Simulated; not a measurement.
# BrAu2S4Ba, PBE: a self-consistent calculation at fixed positions

Program: an electronic-structure code (development build), plane waves with its own PAW datasets. The cell is a known structure type with other elements put in, at an estimated volume. It was generated, and needn't be a real material.

## Input

Lengths are in Å, energies in eV and positions fractional. Keys for the starting density, mixing and convergence are left out.

```yaml
crystal:
  lattice:
    - [-3.485481, 3.485481, 4.092428]
    - [3.485481, -3.485481, 4.092428]
    - [3.485481, 3.485481, -4.092428]
  atoms:
    - { symbol: Br, position: [0.5, 0.5, 0.0] }
    - { symbol: Au, position: [0.75, 0.25, 0.5] }
    - { symbol: Au, position: [0.25, 0.75, 0.5] }
    - { symbol: S, position: [0.5323, 0.5323, 0.3766] }
    - { symbol: S, position: [0.4677, 0.8443, 0.0] }
    - { symbol: S, position: [0.1557, 0.1557, 0.6234] }
    - { symbol: S, position: [0.8443, 0.4677, 0.0] }
    - { symbol: Ba, position: [0.0, 0.0, 0.0] }
kpoints:
  mp_grid: { grid: [4, 4, 4], shift: [0.0, 0.0, 0.0] }
magnetization:
  spin_polarized: false
scf:
  occupations: { method: fermi_dirac }
  lower_state_search: "off"
hamiltonian:
  pseudopotentials: { kind: paw }
  xc: pbe
basis:
  ecutwfc: 420
```

## Result

- Free energy: -38638.4316 eV per cell, -4829.8039 eV per atom (its zero depends on the PAW datasets)
- Energy extrapolated to zero smearing: -38638.3419 eV per cell
- Valence electrons: 79
- k-points at the start of the run: 13
- Spin: not polarised

Electrons near each atom are the smooth valence density's integral over a sphere (radii in Å: Br 1.40, Au 1.40, S 1.32, Ba 1.40). The spheres may overlap, only waves up to 11 Å⁻¹ are summed, and the values aren't ionic charges.

| Atom | Electrons |
|---|---|
| Br 1 | 6.45 |
| Au 2 | 17.70 |
| Au 3 | 17.70 |
| S 4 | 5.31 |
| S 5 | 5.31 |
| S 6 | 5.31 |
| S 7 | 5.31 |
| Ba 8 | 7.31 |

Long-wave Fourier components of the smooth valence density, as its integral over the cell times exp(-iG·r), in electrons:

| h k l | d, Å | Re | Im |
|---|---|---|---|
| 0 1 0 | 5.307 | -2.25 | 0.00 |
| 0 1 -1 | 5.307 | -2.25 | 0.00 |
| 1 0 0 | 5.307 | -2.25 | 0.00 |
| 1 0 -1 | 5.307 | -2.25 | 0.00 |
| 0 0 1 | 4.929 | -17.8 | 0.00 |
| 1 -1 0 | 4.929 | -17.8 | 0.00 |
| 1 1 -1 | 4.092 | -25.4 | 0.00 |
| 1 -1 1 | 3.486 | 24.7 | 0.00 |
| 1 -1 -1 | 3.486 | 24.7 | 0.00 |
| 0 2 -1 | 3.149 | 30.3 | 8.89 |
| 1 1 0 | 3.149 | 30.3 | -8.89 |
| 1 1 -2 | 3.149 | 30.3 | -8.89 |
| 2 0 -1 | 3.149 | 30.3 | 8.89 |
| 0 1 1 | 2.913 | 2.19 | 5.39 |

This state isn't known to be the ground state.
